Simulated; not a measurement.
# S4CdAl2, r2SCAN +U: a self-consistent calculation at fixed positions

Program: an electronic-structure code (development build), plane waves with its own PAW datasets. The cell is strained, with displaced atoms. It was generated, and needn't be a real material.

## Input

Lengths are in Å, energies in eV and positions fractional. Keys for the starting density, mixing and convergence are left out.

```yaml
crystal:
  lattice:
    - [0.003352, 5.370654, -0.022459]
    - [5.449657, 0.003352, 0.004827]
    - [2.722027, 2.707831, -4.890399]
  atoms:
    - { symbol: S, position: [0.378038, 0.325146, 0.742923] }
    - { symbol: S, position: [0.666731, 0.162483, 0.203941] }
    - { symbol: S, position: [0.901029, 0.91898, 0.71551] }
    - { symbol: S, position: [0.078635, 0.572626, 0.327854] }
    - { symbol: Cd, position: [0.478732, 0.508056, 0.992919] }
    - { symbol: Al, position: [0.731297, 0.261366, 0.462842] }
    - { symbol: Al, position: [0.952362, 0.989476, 0.023294] }
kpoints:
  mp_grid: { grid: [4, 4, 4], shift: [0.5, 0.5, 0.5] }
magnetization:
  spin_polarized: false
scf:
  occupations: { method: cold, width: 0.0917 }
  lower_state_search: "off"
hamiltonian:
  pseudopotentials: { kind: paw }
  xc: r2scan
  hubbard:
    projectors: all-electron-ortho-atomic
    sites: [{ species: Cd, l: d, u_eff: 5.54 }]
basis:
  ecutwfc: 500
```

## Result

- Free energy: -12977.9141 eV per cell, -1853.9877 eV per atom (its zero depends on the PAW datasets)
- Energy extrapolated to zero smearing: -12977.9141 eV per cell
- Valence electrons: 50
- k-points at the start of the run: 32
- Spin: not polarised

Electrons near each atom are the smooth valence density's integral over a sphere (radii in Å: S 1.32, Cd 1.40, Al 1.40). The spheres may overlap, only waves up to 11 Å⁻¹ are summed, and the values aren't ionic charges.

| Atom | Electrons |
|---|---|
| S 1 | 5.63 |
| S 2 | 5.85 |
| S 3 | 5.50 |
| S 4 | 5.51 |
| Cd 5 | 19.01 |
| Al 6 | 3.06 |
| Al 7 | 2.65 |

Eigenvalues of the Hubbard occupation matrices (for one spin):

- Cd 5 4d: 0.99 1.00 1.00 1.00 1.00

Long-wave Fourier components of the smooth valence density, as its integral over the cell times exp(-iG·r), in electrons:

| h k l | d, Å | Re | Im |
|---|---|---|---|
| 0 0 1 | 4.881 | 14.8 | 0.91 |
| 0 1 0 | 4.762 | -15.2 | -4.09 |
| 0 1 1 | 4.755 | -13.8 | 2.16 |
| 1 0 1 | 4.722 | -15.3 | -3.39 |
| 1 0 0 | 4.689 | -13.2 | 0.79 |
| 1 1 1 | 3.828 | 15.3 | 1.22 |
| 1 -1 0 | 3.823 | 14.7 | 2.32 |
| 1 -1 1 | 3.020 | 14.7 | 13.6 |
| 1 1 2 | 3.019 | 14.5 | -8.13 |
| 1 1 0 | 3.005 | 14.4 | 10.9 |
| 1 -1 -1 | 2.999 | 13.2 | -8.16 |
| 0 1 -1 | 2.796 | -11.3 | -1.28 |
| 1 0 2 | 2.794 | -10.3 | -1.62 |
| 0 1 2 | 2.792 | -14.7 | -1.70 |

This state isn't known to be the ground state.
